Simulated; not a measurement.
# Ir2Si2K2Li8, r2SCAN: a self-consistent calculation at fixed positions

Program: an electronic-structure code (development build), plane waves with its own PAW datasets. The cell is a known structure type with other elements put in, at an estimated volume. It was generated, and needn't be a real material.

## Input

Lengths are in Å, energies in eV and positions fractional. Keys for the starting density, mixing and convergence are left out.

```yaml
crystal:
  lattice:
    - [5.657776, 0.0, 0.0]
    - [0.0, 5.795126, 0.0]
    - [-2.309299, 0.0, 7.179697]
  atoms:
    - { symbol: Ir, position: [0.27007, 0.21137, 0.44926] }
    - { symbol: Ir, position: [0.72993, 0.71137, 0.55074] }
    - { symbol: Si, position: [0.7165, 0.1785, 0.32] }
    - { symbol: Si, position: [0.2835, 0.6785, 0.68] }
    - { symbol: K, position: [0.2251, 0.1914, 0.934] }
    - { symbol: K, position: [0.7749, 0.6914, 0.066] }
    - { symbol: Li, position: [0.4811, 0.9418, 0.7095] }
    - { symbol: Li, position: [0.5189, 0.4418, 0.2905] }
    - { symbol: Li, position: [0.5205, 0.4424, 0.7267] }
    - { symbol: Li, position: [0.4795, 0.9424, 0.2733] }
    - { symbol: Li, position: [0.9116, 0.1777, 0.1645] }
    - { symbol: Li, position: [0.0884, 0.6777, 0.8355] }
    - { symbol: Li, position: [0.0858, 0.6324, 0.4343] }
    - { symbol: Li, position: [0.9142, 0.1324, 0.5657] }
kpoints:
  mp_grid: { grid: [4, 3, 3], shift: [0.0, 0.0, 0.5] }
magnetization:
  spin_polarized: false
scf:
  occupations: { method: gaussian, width: 0.1512 }
  lower_state_search: "off"
hamiltonian:
  pseudopotentials: { kind: paw }
  xc: r2scan
basis:
  ecutwfc: 500
```

## Result

- Free energy: -29887.6167 eV per cell, -2134.8298 eV per atom (its zero depends on the PAW datasets)
- Energy extrapolated to zero smearing: -29887.5829 eV per cell
- Valence electrons: 84
- k-points at the start of the run: 14
- Spin: not polarised

Electrons near each atom are the smooth valence density's integral over a sphere (radii in Å: Ir 1.40, Si 1.40, K 1.40, Li 1.40). The spheres may overlap, only waves up to 11 Å⁻¹ are summed, and the values aren't ionic charges.

| Atom | Electrons |
|---|---|
| Ir 1 | 15.82 |
| Ir 2 | 15.82 |
| Si 3 | 3.68 |
| Si 4 | 3.68 |
| K 5 | 7.92 |
| K 6 | 7.92 |
| Li 7 | 3.47 |
| Li 8 | 3.47 |
| Li 9 | 3.41 |
| Li 10 | 3.41 |
| Li 11 | 3.34 |
| Li 12 | 3.34 |
| Li 13 | 3.33 |
| Li 14 | 3.33 |

Long-wave Fourier components of the smooth valence density, as its integral over the cell times exp(-iG·r), in electrons:

| h k l | d, Å | Re | Im |
|---|---|---|---|
| 0 0 1 | 7.180 | -22.4 | 0.00 |
| 1 0 0 | 5.386 | -4.07 | 0.00 |
| 1 0 -1 | 5.128 | 3.19 | 0.00 |
| 0 1 1 | 4.510 | -9.50 | -2.68 |
| 0 1 -1 | 4.510 | 9.50 | 2.68 |
| 1 1 0 | 3.945 | -27.8 | -7.05 |
| 1 -1 0 | 3.945 | 27.8 | -7.05 |
| 1 1 -1 | 3.840 | 9.64 | -0.28 |
| 1 -1 -1 | 3.840 | -9.64 | -0.28 |
| 1 0 1 | 3.788 | 6.58 | 0.00 |
| 0 0 2 | 3.590 | 17.3 | 0.00 |
| 1 0 -2 | 3.527 | -15.5 | 0.00 |
| 1 1 1 | 3.171 | 9.34 | 0.72 |
| 1 -1 1 | 3.171 | -9.34 | 0.72 |

This state isn't known to be the ground state.
